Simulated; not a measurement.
# Na2Be2B2, PBE: a self-consistent calculation at fixed positions

Program: an electronic-structure code (development build), plane waves with its own PAW datasets. The cell is a known structure type with other elements put in, at an estimated volume. It was generated, and needn't be a real material.

## Input

Lengths are in Å, energies in eV and positions fractional. Keys for the starting density, mixing and convergence are left out.

```yaml
crystal:
  lattice:
    - [3.426913, 0.0, 0.0]
    - [-1.713456, 2.967796, 0.0]
    - [0.0, 0.0, 8.027229]
  atoms:
    - { symbol: Na, position: [0.0, 0.0, 0.0] }
    - { symbol: Na, position: [0.0, 0.0, 0.5] }
    - { symbol: Be, position: [0.3333, 0.6667, 0.75] }
    - { symbol: Be, position: [0.6666, 0.3333, 0.25] }
    - { symbol: B, position: [0.3333, 0.6667, 0.25] }
    - { symbol: B, position: [0.6666, 0.3333, 0.75] }
kpoints:
  mp_grid: { grid: [6, 6, 3], shift: [0.0, 0.0, 0.0] }
magnetization:
  spin_polarized: false
scf:
  occupations: { method: fermi_dirac }
  lower_state_search: "off"
hamiltonian:
  pseudopotentials: { kind: paw }
  xc: pbe
basis:
  ecutwfc: 420
```

## Result

- Free energy: -3465.5118 eV per cell, -577.5853 eV per atom (its zero depends on the PAW datasets)
- Energy extrapolated to zero smearing: -3465.4462 eV per cell
- Valence electrons: 28
- k-points at the start of the run: 26
- Spin: not polarised

Electrons near each atom are the smooth valence density's integral over a sphere (radii in Å: Na 1.40, Be 1.31, B 1.15). The spheres may overlap, only waves up to 11 Å⁻¹ are summed, and the values aren't ionic charges.

| Atom | Electrons |
|---|---|
| Na 1 | 8.44 |
| Na 2 | 8.44 |
| Be 3 | 2.08 |
| Be 4 | 2.08 |
| B 5 | 2.55 |
| B 6 | 2.55 |

Long-wave Fourier components of the smooth valence density, as its integral over the cell times exp(-iG·r), in electrons:

| h k l | d, Å | Re | Im |
|---|---|---|---|
| 0 0 2 | 4.014 | 8.71 | 0.00 |
| 0 1 0 | 2.968 | 11.5 | 0.00 |
| 1 0 0 | 2.968 | 11.5 | 0.00 |
| 1 -1 0 | 2.968 | 11.5 | 0.00 |
| 0 1 1 | 2.784 | 1.27 | 0.00 |
| 0 1 -1 | 2.784 | -1.27 | 0.00 |
| 1 0 1 | 2.784 | -1.27 | 0.00 |
| 1 0 -1 | 2.784 | 1.27 | 0.00 |
| 1 -1 1 | 2.784 | 1.27 | 0.00 |
| 1 -1 -1 | 2.784 | -1.27 | 0.00 |
| 0 1 2 | 2.386 | 13.0 | 0.00 |
| 0 1 -2 | 2.386 | 13.0 | 0.00 |
| 1 0 2 | 2.386 | 13.0 | 0.00 |
| 1 0 -2 | 2.386 | 13.0 | 0.00 |

This state isn't known to be the ground state.
